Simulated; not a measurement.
# Mo2O4, PBE +U with spin-orbit coupling: a self-consistent calculation at fixed positions

Program: an electronic-structure code (development build), plane waves with its own PAW datasets. The cell is a known structure type with other elements put in, at an estimated volume. It was generated, and needn't be a real material.

## Input

Lengths are in Å, energies in eV and positions fractional. Keys for the starting density, mixing and convergence are left out.

```yaml
crystal:
  lattice:
    - [4.65980459, 0.0, 0.0]
    - [0.0, 4.65980459, 0.0]
    - [0.0, 0.0, 3.06313036]
  atoms:
    - { symbol: Mo, position: [0.0, 0.0, 0.0] }
    - { symbol: Mo, position: [0.5, 0.5, 0.5] }
    - { symbol: O, position: [0.304, 0.304, 0.0] }
    - { symbol: O, position: [0.696, 0.696, 0.0] }
    - { symbol: O, position: [0.804, 0.196, 0.5] }
    - { symbol: O, position: [0.196, 0.804, 0.5] }
kpoints:
  mp_grid: { grid: [4, 4, 6], shift: [0.5, 0.5, 0.0] }
magnetization:
  noncollinear: true
  spin_orbit: true
scf:
  occupations: { method: fermi_dirac }
hamiltonian:
  pseudopotentials: { kind: paw_fr }
  xc: pbe
  hubbard:
    projectors: all-electron-ortho-atomic
    sites: [{ species: Mo, l: d, u_eff: 1.44 }]
basis:
  ecutwfc: 420
```

## Result

- Free energy: -12181.1148 eV per cell, -2030.1858 eV per atom (its zero depends on the PAW datasets)
- Energy extrapolated to zero smearing: -12181.0266 eV per cell
- Valence electrons: 52
- k-points at the start of the run: 12
- Spin: spinor wavefunctions, with every site's spin moment under 0.01 μB

Electrons near each atom are the smooth valence density's integral over a sphere (radii in Å: Mo 1.40, O 0.95). The spheres may overlap, only waves up to 11 Å⁻¹ are summed, and the values aren't ionic charges.

| Atom | Electrons |
|---|---|
| Mo 1 | 13.24 |
| Mo 2 | 13.24 |
| O 3 | 5.80 |
| O 4 | 5.80 |
| O 5 | 5.80 |
| O 6 | 5.80 |

Eigenvalues of the Hubbard occupation matrices (spin and orbital together):

- Mo 1 4d: 0.34 0.34 0.35 0.35 0.41 0.41 0.53 0.53 0.55 0.55
- Mo 2 4d: 0.34 0.34 0.35 0.35 0.41 0.41 0.53 0.53 0.55 0.55

Long-wave Fourier components of the smooth valence density, as its integral over the cell times exp(-iG·r), in electrons:

| h k l | d, Å | Re | Im |
|---|---|---|---|
| 1 1 0 | 3.295 | 18.6 | 0.00 |
| 1 -1 0 | 3.295 | 18.6 | 0.00 |
| 0 1 1 | 2.560 | 7.50 | 0.00 |
| 0 1 -1 | 2.560 | 7.50 | 0.00 |
| 1 0 1 | 2.560 | 7.50 | 0.00 |
| 1 0 -1 | 2.560 | 7.50 | 0.00 |
| 0 2 0 | 2.330 | -0.05 | 0.00 |
| 2 0 0 | 2.330 | -0.05 | 0.00 |
| 1 1 1 | 2.244 | -12.4 | 0.00 |
| 1 1 -1 | 2.244 | -12.4 | 0.00 |
| 1 -1 1 | 2.244 | 12.4 | 0.00 |
| 1 -1 -1 | 2.244 | 12.4 | 0.00 |
| 1 2 0 | 2.084 | 7.59 | 0.00 |
| 1 -2 0 | 2.084 | -7.59 | 0.00 |

A later search on this cell and these settings reached a state 133 meV per atom lower, so the state above isn't the ground state.
